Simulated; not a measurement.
# Cu2Se2Fe2O2, PBE +U: a self-consistent calculation at fixed positions

Program: an electronic-structure code (development build), plane waves with its own PAW datasets. The cell is a known structure type with other elements put in, then strained and with its atoms displaced. It was generated, and needn't be a real material.

## Input

Lengths are in Å, energies in eV and positions fractional. Keys for the starting density, mixing and convergence are left out.

```yaml
crystal:
  lattice:
    - [3.844475, -0.015143, -0.003274]
    - [-0.015143, 3.882712, -0.029067]
    - [-0.007405, -0.065749, 8.627495]
  atoms:
    - { symbol: Cu, position: [0.723946, 0.222245, 0.483354] }
    - { symbol: Cu, position: [0.19873, 0.733589, 0.496392] }
    - { symbol: Se, position: [0.241704, 0.263863, 0.339381] }
    - { symbol: Se, position: [0.756367, 0.783102, 0.652657] }
    - { symbol: Fe, position: [0.281885, 0.759401, 0.004188] }
    - { symbol: Fe, position: [0.721596, 0.251809, 0.005074] }
    - { symbol: O, position: [0.254617, 0.226516, 0.921538] }
    - { symbol: O, position: [0.764767, 0.766387, 0.07766] }
kpoints:
  mp_grid: { grid: [5, 5, 2], shift: [0.0, 0.5, 0.5] }
magnetization:
  spin_polarized: true
scf:
  occupations: { method: cold, width: 0.1063 }
hamiltonian:
  pseudopotentials: { kind: paw }
  xc: pbe
  hubbard:
    projectors: all-electron-ortho-atomic
    sites:
      - { species: Cu, l: d, u_eff: 6.61 }
      - { species: Fe, l: d, u_eff: 4.46 }
basis:
  ecutwfc: 420
```

## Result

- Free energy: -34277.2288 eV per cell, -4284.6536 eV per atom (its zero depends on the PAW datasets)
- Energy extrapolated to zero smearing: -34277.2307 eV per cell
- Valence electrons: 114
- k-points at the start of the run: 25
- Spin: collinear
- Total spin moment of the cell: about 0.1 μB

Electrons near each atom are the smooth valence density's integral over a sphere (radii in Å: Cu 1.40, Se 1.40, Fe 1.40, O 0.95). The spheres may overlap, only waves up to 11 Å⁻¹ are summed, and the values aren't ionic charges. The spin moments are the program's own, from other spheres that don't overlap.

| Atom | Electrons | Spin moment, μB |
|---|---|---|
| Cu 1 | 19.00 | 0.01 |
| Cu 2 | 19.02 | 0.01 |
| Se 3 | 15.19 | 0.01 |
| Se 4 | 15.15 | 0.01 |
| Fe 5 | 15.63 | -3.26 |
| Fe 6 | 15.57 | 3.25 |
| O 7 | 5.68 | 0.01 |
| O 8 | 5.71 | 0.00 |

Long-wave Fourier components of the smooth valence density, as its integral over the cell times exp(-iG·r), in electrons:

| h k l | d, Å | Re | Im |
|---|---|---|---|
| 0 0 1 | 8.627 | -12.7 | -3.59 |
| 0 0 2 | 4.313 | 54.6 | 2.18 |
| 0 1 0 | 3.882 | 4.52 | -0.06 |
| 1 0 0 | 3.844 | -0.87 | 0.63 |
| 0 1 -1 | 3.561 | 16.1 | -3.32 |
| 0 1 1 | 3.520 | -16.5 | 2.13 |
| 1 0 -1 | 3.514 | 6.38 | -0.84 |
| 1 0 1 | 3.509 | -21.1 | -1.11 |
| 0 1 -2 | 2.908 | -27.0 | 3.84 |
| 0 0 3 | 2.876 | 15.5 | -5.75 |
| 1 0 -2 | 2.873 | -26.5 | 1.68 |
| 1 0 2 | 2.867 | 22.2 | 0.89 |
| 0 1 2 | 2.864 | 30.2 | -0.80 |
| 1 -1 0 | 2.743 | -20.2 | -0.99 |

This state isn't known to be the ground state.
